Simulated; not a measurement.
# Ni2F4, a composed functional: a self-consistent calculation at fixed positions

Program: an electronic-structure code (development build), plane waves with its own PAW datasets. The cell is a known structure type with other elements put in, then strained and with its atoms displaced. It was generated, and needn't be a real material.

## Input

Lengths are in Å, energies in eV and positions fractional. Keys for the starting density, mixing and convergence are left out.

```yaml
crystal:
  lattice:
    - [4.753681, 0.096055, -0.113272]
    - [0.096055, 4.697167, 0.071055]
    - [-0.07671, 0.04812, 3.045985]
  atoms:
    - { symbol: Ni, position: [0.997511, 0.984116, 0.012509] }
    - { symbol: Ni, position: [0.504114, 0.509538, 0.514818] }
    - { symbol: F, position: [0.3115, 0.304559, 0.982312] }
    - { symbol: F, position: [0.189846, 0.800525, 0.512623] }
    - { symbol: F, position: [0.699676, 0.683742, 0.992902] }
    - { symbol: F, position: [0.806416, 0.187492, 0.500014] }
kpoints:
  mp_grid: { grid: [2, 2, 4], shift: [0, 0, 0] }
magnetization:
  spin_polarized: false
scf:
  occupations: { method: fermi_dirac }
hamiltonian:
  pseudopotentials: { kind: paw }
  xc:
    exchange: hjs_pbesol
    correlation: pbesol
    exx: { coeff: 0.159, omega: 0.274 }
basis:
  ecutwfc: 420
```

## Result

The hybrid ran on the mesh above. Its free energy and density were then corrected to a 4×4×6 mesh, by adding the change that a PBEsol run showed between the two meshes.

- Free energy: -14824.3851 eV per cell, -2470.7309 eV per atom (its zero depends on the PAW datasets)
- Valence electrons: 64
- k-points at the start of the run: 12
- Spin: not polarised

Electrons near each atom are the smooth valence density's integral over a sphere (radii in Å: Ni 1.38, F 0.96). The spheres may overlap, only waves up to 11 Å⁻¹ are summed, and the values aren't ionic charges.

| Atom | Electrons |
|---|---|
| Ni 1 | 17.74 |
| Ni 2 | 17.74 |
| F 3 | 6.68 |
| F 4 | 6.73 |
| F 5 | 6.71 |
| F 6 | 6.71 |

Long-wave Fourier components of the smooth valence density, as its integral over the cell times exp(-iG·r), in electrons:

| h k l | d, Å | Re | Im |
|---|---|---|---|
| 1 0 0 | 4.746 | 0.18 | 0.85 |
| 0 1 0 | 4.692 | -0.34 | 2.44 |
| 1 1 0 | 3.409 | 31.1 | 0.98 |
| 1 -1 0 | 3.269 | 30.6 | -1.29 |
| 0 0 1 | 3.042 | 0.03 | 1.50 |
| 1 0 -1 | 2.621 | 17.4 | 2.26 |
| 0 1 1 | 2.591 | 17.7 | -2.04 |
| 0 1 -1 | 2.516 | 17.6 | 2.54 |
| 1 0 1 | 2.505 | 18.4 | -2.29 |
| 2 0 0 | 2.373 | 9.78 | 0.08 |
| 0 2 0 | 2.346 | 9.67 | -0.09 |
| 1 -1 -1 | 2.293 | 15.6 | -2.82 |
| 1 1 -1 | 2.284 | -15.7 | 1.87 |
| 1 1 1 | 2.256 | -15.6 | 1.85 |

This state isn't known to be the ground state.
